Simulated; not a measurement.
# Si4O8, LDA: a self-consistent calculation at fixed positions

Program: an electronic-structure code (development build), plane waves with its own PAW datasets. The cell matches entry 9006304 of the Crystallography Open Database, at 1.026 times its volume per atom.

## Input

Lengths are in Å, energies in eV and positions fractional. Keys for the starting density, mixing and convergence are left out.

```yaml
crystal:
  lattice:
    - [4.76205619, 0.0, 0.0]
    - [-1.26530543, 4.4246098, 0.0]
    - [-0.35693482, -0.20218741, 6.07822118]
  atoms:
    - { symbol: Si, position: [0.9244, 0.88732, 0.09823] }
    - { symbol: Si, position: [0.04628, 0.67669, 0.54485] }
    - { symbol: Si, position: [0.28983, 0.49012, 0.16406] }
    - { symbol: Si, position: [0.56482, 0.15851, 0.81421] }
    - { symbol: O, position: [0.83179, 0.74573, 0.33781] }
    - { symbol: O, position: [0.29799, 0.54261, 0.43287] }
    - { symbol: O, position: [0.24088, 0.00747, 0.67014] }
    - { symbol: O, position: [0.99265, 0.23923, 0.13734] }
    - { symbol: O, position: [0.69292, 0.86751, 0.8846] }
    - { symbol: O, position: [0.51991, 0.33202, 0.04662] }
    - { symbol: O, position: [0.21255, 0.77809, 0.0464] }
    - { symbol: O, position: [0.82618, 0.40998, 0.68894] }
kpoints:
  mp_grid: { grid: [4, 4, 3], shift: [0.0, 0.5, 0.0] }
magnetization:
  spin_polarized: false
scf:
  occupations: { method: fermi_dirac }
  lower_state_search: "off"
hamiltonian:
  pseudopotentials: { kind: paw }
  xc: lda
basis:
  ecutwfc: 420
```

## Result

- Free energy: -6887.4989 eV per cell, -573.9582 eV per atom (its zero depends on the PAW datasets)
- Energy extrapolated to zero smearing: -6887.4989 eV per cell
- Valence electrons: 64
- k-points at the start of the run: 24
- Spin: not polarised

Electrons near each atom are the smooth valence density's integral over a sphere (radii in Å: Si 1.40, O 0.95). The spheres may overlap, only waves up to 11 Å⁻¹ are summed, and the values aren't ionic charges.

| Atom | Electrons |
|---|---|
| Si 1 | 7.38 |
| Si 2 | 6.34 |
| Si 3 | 7.31 |
| Si 4 | 6.29 |
| O 5 | 5.92 |
| O 6 | 5.91 |
| O 7 | 5.85 |
| O 8 | 6.08 |
| O 9 | 5.92 |
| O 10 | 5.91 |
| O 11 | 5.96 |
| O 12 | 5.86 |

Long-wave Fourier components of the smooth valence density, as its integral over the cell times exp(-iG·r), in electrons:

| h k l | d, Å | Re | Im |
|---|---|---|---|
| 0 0 1 | 6.078 | 7.78 | -1.41 |
| 1 0 0 | 4.569 | 4.71 | -1.17 |
| 0 1 0 | 4.422 | -2.45 | 4.00 |
| 1 0 -1 | 3.773 | -0.10 | 7.30 |
| 1 -1 0 | 3.735 | 0.02 | -2.95 |
| 0 1 -1 | 3.634 | 3.41 | -9.68 |
| 1 0 1 | 3.542 | -6.69 | -1.42 |
| 0 1 1 | 3.521 | 8.22 | 2.42 |
| 1 -1 -1 | 3.219 | -6.96 | 7.73 |
| 1 -1 1 | 3.147 | 6.07 | -5.30 |
| 0 0 2 | 3.039 | 2.81 | -5.96 |
| 1 1 0 | 2.813 | 2.52 | 0.77 |
| 1 1 -1 | 2.615 | -3.93 | 4.22 |
| 1 0 -2 | 2.610 | 1.58 | -1.65 |

This state isn't known to be the ground state.
